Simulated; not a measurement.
# Ti2O4, PBE0: a self-consistent calculation at fixed positions

Program: an electronic-structure code (development build), plane waves with its own PAW datasets. The cell is strained, with displaced atoms. It was generated, and needn't be a real material.

## Input

Lengths are in Å, energies in eV and positions fractional. Keys for the starting density, mixing and convergence are left out.

```yaml
crystal:
  lattice:
    - [-1.88309877, 1.9426616, 4.80460489]
    - [1.95167088, -1.88850581, 4.81033504]
    - [1.87474068, 1.88014771, -4.78307924]
  atoms:
    - { symbol: Ti, position: [0.00281787, 0.00167189, 0.001112], spin: 1.0 }
    - { symbol: Ti, position: [0.74853307, 0.25038194, 0.50195427], spin: 1.0 }
    - { symbol: O, position: [0.17024543, 0.16904825, 0.98980354], spin: 0.0 }
    - { symbol: O, position: [0.92393917, 0.42555377, 0.496822], spin: 0.0 }
    - { symbol: O, position: [0.57132071, 0.07332441, 0.50236833], spin: 0.0 }
    - { symbol: O, position: [0.82423255, 0.83153339, 0.00210425], spin: 0.0 }
kpoints:
  mp_grid: { grid: [3, 3, 4], shift: [0, 0, 0] }
magnetization:
  spin_polarized: true
scf:
  occupations: { method: fermi_dirac }
hamiltonian:
  pseudopotentials: { kind: paw }
  xc: pbe0
basis:
  ecutwfc: 420
```

## Result

The hybrid ran on the mesh above. Its free energy and density were then corrected to a 5×5×7 mesh, by adding the change that a PBE run showed between the two meshes.

- Free energy: -7272.2769 eV per cell, -1212.0461 eV per atom (its zero depends on the PAW datasets)
- Valence electrons: 48
- k-points at the start of the run: 19
- Spin: collinear, with every site's spin moment under 0.01 μB

Electrons near each atom are the smooth valence density's integral over a sphere (radii in Å: Ti 1.40, O 0.95). The spheres may overlap, only waves up to 11 Å⁻¹ are summed, and the values aren't ionic charges.

| Atom | Electrons |
|---|---|
| Ti 1 | 12.99 |
| Ti 2 | 12.66 |
| O 3 | 5.96 |
| O 4 | 5.92 |
| O 5 | 5.93 |
| O 6 | 5.94 |

Long-wave Fourier components of the smooth valence density, as its integral over the cell times exp(-iG·r), in electrons:

| h k l | d, Å | Re | Im |
|---|---|---|---|
| 1 1 -1 | 4.807 | 0.42 | -0.19 |
| 0 1 0 | 3.572 | 12.9 | -12.6 |
| 1 0 0 | 3.566 | 12.5 | 12.4 |
| 0 1 -1 | 3.538 | 12.4 | 12.1 |
| 1 0 -1 | 3.538 | 12.4 | -12.3 |
| 1 -1 0 | 2.710 | 0.00 | -0.05 |
| 0 0 1 | 2.698 | 0.00 | 0.23 |
| 1 2 -1 | 2.474 | -1.82 | -1.86 |
| 2 1 -1 | 2.470 | -1.90 | 1.45 |
| 1 2 -2 | 2.442 | -1.74 | 1.84 |
| 2 1 -2 | 2.440 | -1.79 | -1.76 |
| 2 2 -2 | 2.403 | 7.06 | -0.03 |
| 1 1 0 | 2.371 | 2.98 | -0.27 |
| 0 2 -1 | 2.363 | 2.80 | 0.06 |

This state isn't known to be the ground state. A hybrid can settle in a wrong state on a partly filled d or f shell, so these values are doubtful.
